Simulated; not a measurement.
# Na6P2Se8, r2SCAN: a self-consistent calculation at fixed positions

Program: an electronic-structure code (development build), plane waves with its own PAW datasets. The cell is a known structure type with other elements put in, at an estimated volume. It was generated, and needn't be a real material.

## Input

Lengths are in Å, energies in eV and positions fractional. Keys for the starting density, mixing and convergence are left out.

```yaml
crystal:
  lattice:
    - [7.32963, 0.0, 0.0]
    - [0.0, 7.32963, 0.0]
    - [0.0, 0.0, 7.460767]
  atoms:
    - { symbol: Na, position: [0.0, 0.5, 0.4281] }
    - { symbol: Na, position: [0.5, 0.0, 0.5719] }
    - { symbol: Na, position: [0.5, 0.0, 0.0719] }
    - { symbol: Na, position: [0.0, 0.5, 0.9281] }
    - { symbol: Na, position: [0.0, 0.0, 0.0] }
    - { symbol: Na, position: [0.5, 0.5, 0.5] }
    - { symbol: P, position: [0.0, 0.0, 0.5] }
    - { symbol: P, position: [0.5, 0.5, 0.0] }
    - { symbol: Se, position: [0.31409, 0.34547, 0.16605] }
    - { symbol: Se, position: [0.34547, 0.68591, 0.83395] }
    - { symbol: Se, position: [0.68591, 0.65453, 0.16605] }
    - { symbol: Se, position: [0.65453, 0.31409, 0.83395] }
    - { symbol: Se, position: [0.81409, 0.15453, 0.33395] }
    - { symbol: Se, position: [0.84547, 0.81409, 0.66605] }
    - { symbol: Se, position: [0.18591, 0.84547, 0.33395] }
    - { symbol: Se, position: [0.15453, 0.18591, 0.66605] }
kpoints:
  mp_grid: { grid: [3, 3, 3], shift: [0.0, 0.0, 0.0] }
magnetization:
  spin_polarized: false
scf:
  occupations: { method: fermi_dirac }
  lower_state_search: "off"
hamiltonian:
  pseudopotentials: { kind: paw }
  xc: r2scan
basis:
  ecutwfc: 500
```

## Result

- Free energy: -54289.3590 eV per cell, -3393.0849 eV per atom (its zero depends on the PAW datasets)
- Energy extrapolated to zero smearing: -54289.3590 eV per cell
- Valence electrons: 192
- k-points at the start of the run: 6
- Spin: not polarised

Electrons near each atom are the smooth valence density's integral over a sphere (radii in Å: Na 1.40, P 1.39, Se 1.40). The spheres may overlap, only waves up to 11 Å⁻¹ are summed, and the values aren't ionic charges.

| Atom | Electrons |
|---|---|
| Na 1 | 8.23 |
| Na 2 | 8.23 |
| Na 3 | 8.23 |
| Na 4 | 8.23 |
| Na 5 | 8.20 |
| Na 6 | 8.20 |
| P 7 | 5.31 |
| P 8 | 5.31 |
| Se 9 | 15.19 |
| Se 10 | 15.19 |
| Se 11 | 15.19 |
| Se 12 | 15.19 |
| Se 13 | 15.19 |
| Se 14 | 15.19 |
| Se 15 | 15.19 |
| Se 16 | 15.19 |

Long-wave Fourier components of the smooth valence density, as the integral over the cell of the density times exp(-iG·r), in electrons:

| h k l | d, Å | Re | Im |
|---|---|---|---|
| 0 1 1 | 5.229 | -18.0 | 0.00 |
| 0 1 -1 | 5.229 | -18.0 | 0.00 |
| 1 0 1 | 5.229 | -18.0 | 0.00 |
| 1 0 -1 | 5.229 | -18.0 | 0.00 |
| 1 1 0 | 5.183 | 15.7 | 0.00 |
| 1 -1 0 | 5.183 | 15.7 | 0.00 |
| 0 0 2 | 3.730 | -11.9 | 0.00 |
| 0 2 0 | 3.665 | -4.26 | 0.00 |
| 2 0 0 | 3.665 | -4.26 | 0.00 |
| 0 1 2 | 3.325 | 0.00 | -14.7 |
| 0 1 -2 | 3.325 | 0.00 | 14.7 |
| 1 0 2 | 3.325 | 0.00 | 14.7 |
| 1 0 -2 | 3.325 | 0.00 | -14.7 |
| 0 2 1 | 3.289 | 0.00 | -13.3 |

This state isn't known to be the ground state.
